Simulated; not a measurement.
# Co2O2, a composed functional: a self-consistent calculation at fixed positions

Program: an electronic-structure code (development build), plane waves with its own PAW datasets. The cell is a known structure type with other elements put in, at an estimated volume. It was generated, and needn't be a real material.

## Input

Lengths are in Å, energies in eV and positions fractional. Keys for the starting density, mixing and convergence are left out.

```yaml
crystal:
  lattice:
    - [2.258496, 1.650441, 0.0]
    - [2.258496, -1.650441, 0.0]
    - [0.828929, 0.0, -4.87353]
  atoms:
    - { symbol: Co, position: [0.4968, 0.0032, 0.0], spin: -1.0 }
    - { symbol: Co, position: [0.0032, 0.4968, 0.5], spin: 1.0 }
    - { symbol: O, position: [0.4056, 0.5714, 0.7463] }
    - { symbol: O, position: [0.5714, 0.4056, 0.2463] }
kpoints:
  mp_grid: { grid: [7, 7, 4], shift: [0.5, 0.5, 0.0] }
magnetization:
  spin_polarized: true
scf:
  occupations: { method: fermi_dirac }
  lower_state_search: "off"
hamiltonian:
  pseudopotentials: { kind: paw }
  xc: { exchange: r2scan, correlation: pbesol }
basis:
  ecutwfc: 500
```

## Result

- Free energy: -11410.2022 eV per cell, -2852.5505 eV per atom (its zero depends on the PAW datasets)
- Valence electrons: 46
- Spin: collinear
- Total spin moment of the cell: about 0.0 μB

Electrons near each atom are the smooth valence density's integral over a sphere (radii in Å: Co 1.39, O 0.95). The spheres may overlap, only waves up to 11 Å⁻¹ are summed, and the values aren't ionic charges. The spin moments are the program's own, from other spheres that don't overlap.

| Atom | Electrons | Spin moment, μB |
|---|---|---|
| Co 1 | 17.54 | -0.90 |
| Co 2 | 17.54 | 0.90 |
| O 3 | 5.87 | 0.00 |
| O 4 | 5.87 | 0.00 |

Long-wave Fourier components of the smooth valence density, as its integral over the cell times exp(-iG·r), in electrons:

| h k l | d, Å | Re | Im |
|---|---|---|---|
| 0 1 0 | 2.652 | -7.06 | -0.99 |
| 1 0 0 | 2.652 | -7.06 | -0.99 |
| 0 0 2 | 2.437 | 14.7 | -0.36 |
| 0 1 1 | 2.433 | 18.5 | -0.37 |
| 1 0 1 | 2.433 | -18.5 | 0.37 |
| 0 1 -1 | 2.237 | 24.5 | 0.17 |
| 1 0 -1 | 2.237 | -24.5 | -0.17 |
| 1 1 0 | 2.227 | -14.0 | 1.01 |
| 0 1 2 | 1.891 | 4.98 | 0.21 |
| 1 0 2 | 1.891 | 4.98 | 0.21 |
| 1 1 2 | 1.801 | -22.5 | -0.98 |
| 0 1 -2 | 1.711 | 4.05 | -0.23 |
| 1 0 -2 | 1.711 | 4.05 | -0.23 |
| 1 -1 0 | 1.650 | -13.8 | 0.00 |

This state isn't known to be the ground state.
